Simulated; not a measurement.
# Bi2YIrO4, PBE: a self-consistent calculation at fixed positions

Program: an electronic-structure code (development build), plane waves with its own PAW datasets. The cell is a known structure type with other elements put in, at an estimated volume. It was generated, and needn't be a real material.

## Input

Lengths are in Å, energies in eV and positions fractional. Keys for the starting density, mixing and convergence are left out.

```yaml
crystal:
  lattice:
    - [3.673173, 0.0, 0.0]
    - [0.0, 3.673173, 0.0]
    - [0.0, 0.0, 9.001757]
  atoms:
    - { symbol: Bi, position: [0.5, 0.5, 0.7414] }
    - { symbol: Bi, position: [0.5, 0.5, 0.2586] }
    - { symbol: "Y", position: [0.0, 0.0, 0.0] }
    - { symbol: Ir, position: [0.0, 0.0, 0.5] }
    - { symbol: O, position: [0.5, 0.0, 0.858] }
    - { symbol: O, position: [0.0, 0.5, 0.858] }
    - { symbol: O, position: [0.5, 0.0, 0.142] }
    - { symbol: O, position: [0.0, 0.5, 0.142] }
kpoints:
  mp_grid: { grid: [5, 5, 2], shift: [0.0, 0.0, 0.5] }
magnetization:
  spin_polarized: false
scf:
  occupations: { method: fermi_dirac, width: 0.0276 }
  lower_state_search: "off"
hamiltonian:
  pseudopotentials: { kind: paw }
  xc: pbe
basis:
  ecutwfc: 420
```

## Result

- Free energy: -42844.9815 eV per cell, -5355.6227 eV per atom (its zero depends on the PAW datasets)
- Energy extrapolated to zero smearing: -42844.9765 eV per cell
- Valence electrons: 82
- k-points at the start of the run: 6
- Spin: not polarised

Electrons near each atom are the smooth valence density's integral over a sphere (radii in Å: Bi 1.40, Y 1.40, Ir 1.40, O 0.95). The spheres may overlap, only waves up to 11 Å⁻¹ are summed, and the values aren't ionic charges.

| Atom | Electrons |
|---|---|
| Bi 1 | 13.01 |
| Bi 2 | 13.01 |
| Y 3 | 9.37 |
| Ir 4 | 15.52 |
| O 5 | 5.84 |
| O 6 | 5.84 |
| O 7 | 5.84 |
| O 8 | 5.84 |

Long-wave Fourier components of the smooth valence density, as its integral over the cell times exp(-iG·r), in electrons:

| h k l | d, Å | Re | Im |
|---|---|---|---|
| 0 0 1 | 9.002 | 7.08 | 0.00 |
| 0 0 2 | 4.501 | -5.15 | 0.00 |
| 0 1 0 | 3.673 | -0.42 | 0.00 |
| 1 0 0 | 3.673 | -0.42 | 0.00 |
| 0 1 1 | 3.401 | -3.94 | 0.00 |
| 0 1 -1 | 3.401 | -3.94 | 0.00 |
| 1 0 1 | 3.401 | -3.94 | 0.00 |
| 1 0 -1 | 3.401 | -3.94 | 0.00 |
| 0 0 3 | 3.001 | -18.0 | 0.00 |
| 0 1 2 | 2.846 | 29.2 | 0.00 |
| 0 1 -2 | 2.846 | 29.2 | 0.00 |
| 1 0 2 | 2.846 | 29.2 | 0.00 |
| 1 0 -2 | 2.846 | 29.2 | 0.00 |
| 1 1 0 | 2.597 | 9.93 | 0.00 |

This state isn't known to be the ground state.
